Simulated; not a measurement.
# SO2, r2SCAN: a self-consistent calculation at fixed positions

Program: an electronic-structure code (development build), plane waves with its own PAW datasets. The cell is a known structure type with other elements put in, at an estimated volume, with no exact symmetry. It was generated, and needn't be a real material.

## Input

Lengths are in Å, energies in eV and positions fractional. Keys for the starting density, mixing and convergence are left out.

```yaml
crystal:
  lattice:
    - [0.01272987, 2.56530047, 2.59929798]
    - [2.59539788, 0.01325527, 2.59877258]
    - [2.60328395, 2.57266316, 0.00536819]
  atoms:
    - { symbol: S, position: [0.055678, 0.954354, 0.993492] }
    - { symbol: O, position: [0.246916, 0.25731, 0.255454] }
    - { symbol: O, position: [0.707923, 0.770459, 0.756152] }
kpoints:
  mp_grid: { grid: [6, 6, 6], shift: [0.5, 0.0, 0.5] }
magnetization:
  spin_polarized: false
scf:
  occupations: { method: fermi_dirac }
  lower_state_search: "off"
hamiltonian:
  pseudopotentials: { kind: paw }
  xc: r2scan
basis:
  ecutwfc: 500
```

## Result

- Free energy: -2035.6464 eV per cell, -678.5488 eV per atom (its zero depends on the PAW datasets)
- Energy extrapolated to zero smearing: -2035.6424 eV per cell
- Valence electrons: 18
- k-points at the start of the run: 108
- Spin: not polarised

Electrons near each atom are the smooth valence density's integral over a sphere (radii in Å: S 1.32, O 0.95). The spheres may overlap, only waves up to 11 Å⁻¹ are summed, and the values aren't ionic charges.

| Atom | Electrons |
|---|---|
| S 1 | 4.84 |
| O 2 | 5.44 |
| O 3 | 5.47 |

Long-wave Fourier components of the smooth valence density, as its integral over the cell times exp(-iG·r), in electrons:

| h k l | d, Å | Re | Im |
|---|---|---|---|
| 1 1 1 | 2.996 | 2.97 | -0.04 |
| 0 0 1 | 2.987 | 2.30 | 0.08 |
| 1 0 0 | 2.976 | 1.08 | -0.79 |
| 0 1 0 | 2.975 | 2.53 | 0.51 |
| 1 1 0 | 2.596 | -6.13 | -0.54 |
| 0 1 1 | 2.593 | -6.19 | 1.51 |
| 1 0 1 | 2.562 | -6.11 | -1.31 |
| 1 2 1 | 1.836 | 5.64 | -0.23 |
| 1 0 -1 | 1.833 | 5.53 | 0.74 |
| 1 1 2 | 1.830 | 5.62 | -0.09 |
| 2 1 1 | 1.826 | 5.43 | 0.65 |
| 0 1 -1 | 1.822 | 5.57 | -0.14 |
| 1 -1 0 | 1.815 | 5.29 | 0.88 |
| 1 2 2 | 1.567 | -0.05 | 0.04 |

This state isn't known to be the ground state.
